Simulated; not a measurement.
# Zr3In, PBE: a self-consistent calculation at fixed positions

Program: an electronic-structure code (development build), plane waves with its own PAW datasets. The cell matches entry 1539279 of the Crystallography Open Database, at 0.983 times its volume per atom.

## Input

Lengths are in Å, energies in eV and positions fractional. Keys for the starting density, mixing and convergence are left out.

```yaml
crystal:
  lattice:
    - [4.434334, 0.0, 0.0]
    - [0.0, 4.434334, 0.0]
    - [0.0, 0.0, 4.434334]
  atoms:
    - { symbol: Zr, position: [0.0, 0.5, 0.5] }
    - { symbol: Zr, position: [0.5, 0.0, 0.5] }
    - { symbol: Zr, position: [0.5, 0.5, 0.0] }
    - { symbol: In, position: [0.0, 0.0, 0.0] }
kpoints:
  mp_grid: { grid: [4, 4, 4], shift: [0.5, 0.5, 0.5] }
magnetization:
  spin_polarized: false
scf:
  occupations: { method: fermi_dirac }
  lower_state_search: "off"
hamiltonian:
  pseudopotentials: { kind: paw }
  xc: pbe
basis:
  ecutwfc: 420
```

## Result

- Free energy: -18150.4409 eV per cell, -4537.6102 eV per atom (its zero depends on the PAW datasets)
- Energy extrapolated to zero smearing: -18150.3958 eV per cell
- Valence electrons: 49
- k-points at the start of the run: 4
- Spin: not polarised

Electrons near each atom are the smooth valence density's integral over a sphere (radii in Å: Zr 1.40, In 1.40). The spheres may overlap, only waves up to 11 Å⁻¹ are summed, and the values aren't ionic charges.

| Atom | Electrons |
|---|---|
| Zr 1 | 10.10 |
| Zr 2 | 10.10 |
| Zr 3 | 10.10 |
| In 4 | 11.69 |

Long-wave Fourier components of the smooth valence density, as its integral over the cell times exp(-iG·r), in electrons:

| h k l | d, Å | Re | Im |
|---|---|---|---|
| 0 0 1 | 4.434 | 1.43 | 0.00 |
| 0 1 0 | 4.434 | 1.43 | 0.00 |
| 1 0 0 | 4.434 | 1.43 | 0.00 |
| 0 1 1 | 3.135 | 1.72 | 0.00 |
| 0 1 -1 | 3.135 | 1.72 | 0.00 |
| 1 0 1 | 3.135 | 1.72 | 0.00 |
| 1 0 -1 | 3.135 | 1.72 | 0.00 |
| 1 1 0 | 3.135 | 1.72 | 0.00 |
| 1 -1 0 | 3.135 | 1.72 | 0.00 |
| 1 1 1 | 2.560 | 20.8 | 0.00 |
| 1 1 -1 | 2.560 | 20.8 | 0.00 |
| 1 -1 1 | 2.560 | 20.8 | 0.00 |
| 1 -1 -1 | 2.560 | 20.8 | 0.00 |
| 0 0 2 | 2.217 | 16.9 | 0.00 |

This state isn't known to be the ground state.
